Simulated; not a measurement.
# N2S4BrCl11Sb2, r2SCAN: a self-consistent calculation at fixed positions

Program: an electronic-structure code (development build), plane waves with its own PAW datasets. The cell is a crystal's, with a point defect. It was generated, and needn't be a real material.

## Input

Lengths are in Å, energies in eV and positions fractional. Keys for the starting density, mixing and convergence are left out.

```yaml
crystal:
  lattice:
    - [-9.563864, 0.115559, 7.26073]
    - [4.760246, -3.996209, 3.536658]
    - [4.729772, 4.040711, 3.626944]
  atoms:
    - { symbol: "N", position: [0.25145, 0.756985, 0.746532] }
    - { symbol: "N", position: [0.75187, 0.244086, 0.247756] }
    - { symbol: S, position: [0.251119, 0.568837, 0.930813] }
    - { symbol: S, position: [0.749533, 0.063681, 0.432714] }
    - { symbol: S, position: [0.252559, 0.934751, 0.562338] }
    - { symbol: S, position: [0.753165, 0.441874, 0.067187] }
    - { symbol: Br, position: [0.993952, 0.705866, 0.293161] }
    - { symbol: Cl, position: [0.498595, 0.207428, 0.793351] }
    - { symbol: Cl, position: [0.997662, 0.298967, 0.70533] }
    - { symbol: Cl, position: [0.503945, 0.792981, 0.212077] }
    - { symbol: Sb, position: [0.996954, 0.99809, 0.995984] }
    - { symbol: Sb, position: [0.500226, 0.501437, 0.505488] }
    - { symbol: Cl, position: [0.025294, 0.206137, 0.202647] }
    - { symbol: Cl, position: [0.537958, 0.717494, 0.704609] }
    - { symbol: Cl, position: [0.209143, 0.029069, 0.038691] }
    - { symbol: Cl, position: [0.703023, 0.533442, 0.524296] }
    - { symbol: Cl, position: [0.293424, 0.475784, 0.464293] }
    - { symbol: Cl, position: [0.792661, 0.96974, 0.97373] }
    - { symbol: Cl, position: [0.465097, 0.286499, 0.294857] }
    - { symbol: Cl, position: [0.969345, 0.788661, 0.787544] }
kpoints:
  mp_grid: { grid: [2, 3, 3], shift: [0.5, 0.5, 0.5] }
magnetization:
  spin_polarized: false
scf:
  occupations: { method: fermi_dirac }
  lower_state_search: "off"
hamiltonian:
  pseudopotentials: { kind: paw }
  xc: r2scan
basis:
  ecutwfc: 500
```

## Result

- Free energy: -32111.2069 eV per cell, -1605.5603 eV per atom (its zero depends on the PAW datasets)
- Energy extrapolated to zero smearing: -32111.2068 eV per cell
- Valence electrons: 148
- k-points at the start of the run: 9
- Spin: not polarised

Electrons near each atom are the smooth valence density's integral over a sphere (radii in Å: N 1.02, S 1.32, Br 1.40, Cl 1.28, Sb 1.40). The spheres may overlap, only waves up to 11 Å⁻¹ are summed, and the values aren't ionic charges.

| Atom | Electrons |
|---|---|
| N 1 | 5.49 |
| N 2 | 5.42 |
| S 3 | 5.82 |
| S 4 | 5.90 |
| S 5 | 5.96 |
| S 6 | 5.73 |
| Br 7 | 6.18 |
| Cl 8 | 6.23 |
| Cl 9 | 6.22 |
| Cl 10 | 6.24 |
| Sb 11 | 13.21 |
| Sb 12 | 13.19 |
| Cl 13 | 6.23 |
| Cl 14 | 6.22 |
| Cl 15 | 6.19 |
| Cl 16 | 6.23 |
| Cl 17 | 6.21 |
| Cl 18 | 6.23 |
| Cl 19 | 6.19 |
| Cl 20 | 6.20 |

Long-wave Fourier components of the smooth valence density, as its integral over the cell times exp(-iG·r), in electrons:

| h k l | d, Å | Re | Im |
|---|---|---|---|
| 1 0 0 | 11.555 | -0.27 | 1.02 |
| 0 0 1 | 6.617 | -0.45 | 0.01 |
| 0 1 0 | 6.535 | 0.62 | 0.85 |
| 1 -1 0 | 6.165 | 23.3 | 0.56 |
| 1 0 -1 | 6.120 | 24.0 | 0.26 |
| 1 -1 -1 | 5.791 | -0.60 | 0.04 |
| 2 0 0 | 5.777 | 22.1 | 1.45 |
| 0 1 1 | 5.722 | 21.9 | -1.15 |
| 1 0 1 | 5.427 | 38.1 | 0.56 |
| 1 1 0 | 5.308 | 35.8 | -0.40 |
| 2 -1 -1 | 4.763 | 42.3 | 0.46 |
| 2 -1 0 | 4.757 | -1.36 | 1.29 |
| 2 0 -1 | 4.686 | -1.07 | -0.81 |
| 1 1 1 | 4.650 | -0.50 | 0.80 |

This state isn't known to be the ground state.
